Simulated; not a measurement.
# Si8Ru4Pr4, a composed functional: a self-consistent calculation at fixed positions

Program: an electronic-structure code (development build), plane waves with its own PAW datasets. The cell is a slab in vacuum. It was generated, and needn't be a real material.

## Input

Lengths are in Å, energies in eV and positions fractional. Keys for the starting density, mixing and convergence are left out.

```yaml
crystal:
  lattice:
    - [8.273969, 0.0, 0.0]
    - [-0.899742, 4.328398, 0.0]
    - [0.0, 0.0, 17.57389]
  atoms:
    - { symbol: Si, position: [0.101722, 0.038343, 0.061701] }
    - { symbol: Si, position: [0.092718, 0.033841, 0.286412] }
    - { symbol: Si, position: [0.904331, 0.978764, 0.17289] }
    - { symbol: Si, position: [0.91101, 0.040569, 0.388846] }
    - { symbol: Ru, position: [0.387973, 0.084324, 0.067574] }
    - { symbol: Ru, position: [0.372248, 0.170049, 0.291703] }
    - { symbol: Ru, position: [0.61114, 0.887484, 0.171497] }
    - { symbol: Ru, position: [0.619277, 0.944912, 0.382888] }
    - { symbol: Pr, position: [0.804495, 0.449803, 0.059306] }
    - { symbol: Pr, position: [0.795864, 0.431144, 0.271056] }
    - { symbol: Pr, position: [0.21416, 0.580743, 0.182716] }
    - { symbol: Pr, position: [0.184809, 0.60357, 0.392113] }
    - { symbol: Si, position: [0.514378, 0.652116, 0.061709] }
    - { symbol: Si, position: [0.500152, 0.704328, 0.279113] }
    - { symbol: Si, position: [0.518153, 0.333509, 0.182116] }
    - { symbol: Si, position: [0.51435, 0.426832, 0.399594] }
kpoints:
  mp_grid: { grid: [3, 4, 1], shift: [0.0, 0.5, 0.0] }
magnetization:
  spin_polarized: false
scf:
  occupations: { method: fermi_dirac, width: 0.0259 }
  lower_state_search: "off"
hamiltonian:
  pseudopotentials: { kind: paw }
  xc: { exchange: { rpbe: 0.48, slater: 0.52 }, correlation: lda }
basis:
  ecutwfc: 420
```

## Result

- Free energy: -55920.4740 eV per cell, -3495.0296 eV per atom (its zero depends on the PAW datasets)
- Energy extrapolated to zero smearing: -55920.4052 eV per cell
- Valence electrons: 148
- k-points at the start of the run: 6
- Spin: not polarised

Electrons near each atom are the smooth valence density's integral over a sphere (radii in Å: Si 1.40, Ru 1.40, Pr 1.40). The spheres may overlap, only waves up to 11 Å⁻¹ are summed, and the values aren't ionic charges.

| Atom | Electrons |
|---|---|
| Si 1 | 3.30 |
| Si 2 | 3.79 |
| Si 3 | 3.58 |
| Si 4 | 3.43 |
| Ru 5 | 15.30 |
| Ru 6 | 15.66 |
| Ru 7 | 15.86 |
| Ru 8 | 15.46 |
| Pr 9 | 10.46 |
| Pr 10 | 10.58 |
| Pr 11 | 10.51 |
| Pr 12 | 10.46 |
| Si 13 | 3.80 |
| Si 14 | 4.48 |
| Si 15 | 4.31 |
| Si 16 | 3.68 |

Long-wave Fourier components of the smooth valence density, as the integral over the cell of the density times exp(-iG·r), in electrons:

| h k l | d, Å | Re | Im |
|---|---|---|---|
| 0 0 1 | 17.574 | 14.4 | -105 |
| 0 0 2 | 8.787 | -21.9 | -4.39 |
| 1 0 0 | 8.101 | -32.2 | 0.29 |
| 1 0 1 | 7.357 | -4.50 | 24.3 |
| 1 0 -1 | 7.357 | -4.44 | -22.6 |
| 1 0 2 | 5.956 | 6.98 | 3.41 |
| 1 0 -2 | 5.956 | 3.87 | -2.34 |
| 0 0 3 | 5.858 | 13.9 | -23.9 |
| 1 0 3 | 4.747 | -1.56 | 3.68 |
| 1 0 -3 | 4.747 | -3.54 | -9.86 |
| 0 0 4 | 4.394 | -15.5 | -11.7 |
| 0 1 0 | 4.328 | 12.2 | -2.08 |
| 0 1 1 | 4.203 | -0.28 | -12.8 |
| 0 1 -1 | 4.203 | 1.80 | 3.37 |

This state isn't known to be the ground state. Spin polarisation was switched off, and a magnetic state may lie much lower.
